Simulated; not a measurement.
# Pd3Sc, a composed functional: a self-consistent calculation at fixed positions

Program: an electronic-structure code (development build), plane waves with its own PAW datasets. The cell matches entry 1523652 of the Crystallography Open Database, at 1.021 times its volume per atom.

## Input

Lengths are in Å, energies in eV and positions fractional. Keys for the starting density, mixing and convergence are left out.

```yaml
crystal:
  lattice:
    - [4.00940985, 0.0, 0.0]
    - [0.0, 4.00940985, 0.0]
    - [0.0, 0.0, 4.00940985]
  atoms:
    - { symbol: Pd, position: [0.0, 0.5, 0.5] }
    - { symbol: Pd, position: [0.5, 0.0, 0.5] }
    - { symbol: Pd, position: [0.5, 0.5, 0.0] }
    - { symbol: Sc, position: [0.0, 0.0, 0.0] }
kpoints:
  mp_grid: { grid: [5, 5, 5], shift: [0.0, 0.0, 0.0] }
magnetization:
  spin_polarized: false
scf:
  occupations: { method: cold, width: 0.0806 }
  lower_state_search: "off"
hamiltonian:
  pseudopotentials: { kind: paw }
  xc: { exchange: rpw86, correlation: pbe }
basis:
  ecutwfc: 420
```

## Result

- Free energy: -23212.4387 eV per cell, -5803.1097 eV per atom (its zero depends on the PAW datasets)
- Energy extrapolated to zero smearing: -23212.4396 eV per cell
- Valence electrons: 65
- k-points at the start of the run: 10
- Spin: not polarised

Electrons near each atom are the smooth valence density's integral over a sphere (radii in Å: Pd 1.40, Sc 1.40). The spheres may overlap, only waves up to 11 Å⁻¹ are summed, and the values aren't ionic charges.

| Atom | Electrons |
|---|---|
| Pd 1 | 17.38 |
| Pd 2 | 17.38 |
| Pd 3 | 17.38 |
| Sc 4 | 9.67 |

Long-wave Fourier components of the smooth valence density, as its integral over the cell times exp(-iG·r), in electrons:

| h k l | d, Å | Re | Im |
|---|---|---|---|
| 0 0 1 | 4.009 | -6.24 | 0.00 |
| 0 1 0 | 4.009 | -6.24 | 0.00 |
| 1 0 0 | 4.009 | -6.24 | 0.00 |
| 0 1 1 | 2.835 | -5.12 | 0.00 |
| 0 1 -1 | 2.835 | -5.12 | 0.00 |
| 1 0 1 | 2.835 | -5.12 | 0.00 |
| 1 0 -1 | 2.835 | -5.12 | 0.00 |
| 1 1 0 | 2.835 | -5.12 | 0.00 |
| 1 -1 0 | 2.835 | -5.12 | 0.00 |
| 1 1 1 | 2.315 | 31.9 | 0.00 |
| 1 1 -1 | 2.315 | 31.9 | 0.00 |
| 1 -1 1 | 2.315 | 31.9 | 0.00 |
| 1 -1 -1 | 2.315 | 31.9 | 0.00 |
| 0 0 2 | 2.005 | 26.3 | 0.00 |

This state isn't known to be the ground state.
